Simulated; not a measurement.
# SbNi2Li3O6, a composed functional: a self-consistent calculation at fixed positions

Program: an electronic-structure code (development build), plane waves with its own PAW datasets. The cell is a slab in vacuum. It was generated, and needn't be a real material.

## Input

Lengths are in Å, energies in eV and positions fractional. Keys for the starting density, mixing and convergence are left out.

```yaml
crystal:
  lattice:
    - [4.99913, 0.0, 0.0]
    - [0.820141, -5.078602, 0.0]
    - [0.0, 0.0, 20.90146343]
  atoms:
    - { symbol: Sb, position: [0.166893, 0.315159, 0.52722619] }
    - { symbol: Ni, position: [0.250438, 0.708621, 0.59332991] }
    - { symbol: Ni, position: [0.111386, 0.802379, 0.46250739] }
    - { symbol: Li, position: [0.679444, 0.085091, 0.56379544] }
    - { symbol: Li, position: [0.575196, 0.554529, 0.50016881] }
    - { symbol: Li, position: [0.512146, 0.078985, 0.43299857] }
    - { symbol: O, position: [0.834508, 0.170046, 0.49397374] }
    - { symbol: O, position: [0.416369, 0.447901, 0.57761364] }
    - { symbol: O, position: [0.803138, 0.681005, 0.40667009] }
    - { symbol: O, position: [0.381547, 0.888892, 0.51384241] }
    - { symbol: O, position: [0.276127, 0.395604, 0.43812128] }
    - { symbol: O, position: [0.975087, 0.692957, 0.54190101] }
kpoints:
  mp_grid: { grid: [4, 4, 1], shift: [0.0, 0.5, 0.0] }
magnetization:
  spin_polarized: false
scf:
  occupations: { method: fermi_dirac }
  lower_state_search: "off"
hamiltonian:
  pseudopotentials: { kind: paw }
  xc: { exchange: rpbe, correlation: pbe }
efield:
  axis: 3
  dipole_correction: true
  amplitude: 0.079
basis:
  ecutwfc: 420
```

## Result

- Free energy: -22204.7286 eV per cell, -1850.3940 eV per atom (its zero depends on the PAW datasets)
- Energy extrapolated to zero smearing: -22204.5148 eV per cell
- Valence electrons: 96
- k-points at the start of the run: 8
- Spin: not polarised

Electrons near each atom are the smooth valence density's integral over a sphere (radii in Å: Sb 1.40, Ni 1.38, Li 1.40, O 0.95). The spheres may overlap, only waves up to 11 Å⁻¹ are summed, and the values aren't ionic charges.

| Atom | Electrons |
|---|---|
| Sb 1 | 13.85 |
| Ni 2 | 19.53 |
| Ni 3 | 17.91 |
| Li 4 | 3.56 |
| Li 5 | 3.72 |
| Li 6 | 3.20 |
| O 7 | 5.66 |
| O 8 | 6.14 |
| O 9 | 5.34 |
| O 10 | 5.71 |
| O 11 | 5.61 |
| O 12 | 5.76 |

Long-wave Fourier components of the smooth valence density, as the integral over the cell of the density times exp(-iG·r), in electrons:

| h k l | d, Å | Re | Im |
|---|---|---|---|
| 0 0 1 | 20.901 | -88.6 | 7.13 |
| 0 0 2 | 10.451 | 68.7 | -11.5 |
| 0 0 3 | 6.967 | -42.5 | 11.6 |
| 0 0 4 | 5.225 | 17.2 | -7.64 |
| 0 1 0 | 5.079 | -8.95 | 21.8 |
| 1 0 0 | 4.935 | 13.0 | -34.0 |
| 0 1 1 | 4.935 | 4.52 | -22.6 |
| 0 1 -1 | 4.935 | 9.83 | -14.6 |
| 1 0 1 | 4.803 | -3.01 | 27.8 |
| 1 0 -1 | 4.803 | -22.7 | 34.2 |
| 0 1 2 | 4.568 | 1.08 | 17.1 |
| 0 1 -2 | 4.568 | -6.04 | 2.89 |
| 1 0 2 | 4.463 | -3.17 | -17.3 |
| 1 0 -2 | 4.463 | 28.0 | -28.6 |

This state isn't known to be the ground state. Spin polarisation was switched off, and a magnetic state may lie much lower.
